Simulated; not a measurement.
# P4Nb4Zr3Hf, PBE: a self-consistent calculation at fixed positions

Program: an electronic-structure code (development build), plane waves with its own PAW datasets. The cell is a crystal's, with a point defect. It was generated, and needn't be a real material.

## Input

Lengths are in Å, energies in eV and positions fractional. Keys for the starting density, mixing and convergence are left out.

```yaml
crystal:
  lattice:
    - [6.870304, -0.024512, -0.004697]
    - [-0.01271, 3.595712, 0.015792]
    - [-0.005687, 0.036872, 8.360575]
  atoms:
    - { symbol: P, position: [0.287864, 0.198293, 0.643089] }
    - { symbol: P, position: [0.220319, 0.779162, 0.134108] }
    - { symbol: P, position: [0.765565, 0.269344, 0.890826] }
    - { symbol: P, position: [0.800302, 0.787278, 0.352765] }
    - { symbol: Nb, position: [0.144255, 0.25893, 0.913804] }
    - { symbol: Nb, position: [0.358355, 0.740047, 0.424415] }
    - { symbol: Nb, position: [0.652255, 0.11332, 0.57103] }
    - { symbol: Nb, position: [0.929162, 0.745608, 0.024513] }
    - { symbol: Zr, position: [0.016488, 0.238745, 0.338173] }
    - { symbol: Hf, position: [0.407417, 0.776399, 0.844913] }
    - { symbol: Zr, position: [0.569411, 0.335399, 0.176503] }
    - { symbol: Zr, position: [0.029548, 0.710906, 0.694825] }
kpoints:
  mp_grid: { grid: [3, 5, 2], shift: [0.0, 0.5, 0.0] }
magnetization:
  spin_polarized: false
scf:
  occupations: { method: methfessel_paxton, width: 0.0508 }
  lower_state_search: "off"
hamiltonian:
  pseudopotentials: { kind: paw }
  xc: pbe
basis:
  ecutwfc: 420
```

## Result

- Free energy: -49508.3923 eV per cell, -4125.6994 eV per atom (its zero depends on the PAW datasets)
- Energy extrapolated to zero smearing: -49508.3914 eV per cell
- Valence electrons: 134
- k-points at the start of the run: 16
- Spin: not polarised

Electrons near each atom are the smooth valence density's integral over a sphere (radii in Å: P 1.39, Nb 1.40, Zr 1.40, Hf 1.40). The spheres may overlap, only waves up to 11 Å⁻¹ are summed, and the values aren't ionic charges.

| Atom | Electrons |
|---|---|
| P 1 | 5.27 |
| P 2 | 5.15 |
| P 3 | 4.94 |
| P 4 | 5.21 |
| Nb 5 | 12.29 |
| Nb 6 | 11.45 |
| Nb 7 | 11.38 |
| Nb 8 | 12.17 |
| Zr 9 | 10.45 |
| Hf 10 | 24.34 |
| Zr 11 | 10.01 |
| Zr 12 | 10.45 |

Long-wave Fourier components of the smooth valence density, as its integral over the cell times exp(-iG·r), in electrons:

| h k l | d, Å | Re | Im |
|---|---|---|---|
| 0 0 1 | 8.360 | 10.8 | 15.0 |
| 1 0 0 | 6.870 | -3.69 | -15.3 |
| 1 0 -1 | 5.311 | -8.50 | 0.18 |
| 1 0 1 | 5.304 | 17.0 | -13.5 |
| 0 0 2 | 4.180 | 0.42 | 20.6 |
| 0 1 0 | 3.595 | 4.84 | 15.6 |
| 1 0 -2 | 3.573 | -15.1 | 10.1 |
| 1 0 2 | 3.569 | 24.4 | -0.13 |
| 2 0 0 | 3.435 | 15.6 | 8.98 |
| 0 1 1 | 3.314 | -20.5 | 13.3 |
| 0 1 -1 | 3.292 | 9.42 | 1.71 |
| 1 -1 0 | 3.195 | -17.4 | 10.1 |
| 2 0 -1 | 3.179 | 13.1 | 5.87 |
| 1 1 0 | 3.176 | 9.49 | -7.14 |

This state isn't known to be the ground state.
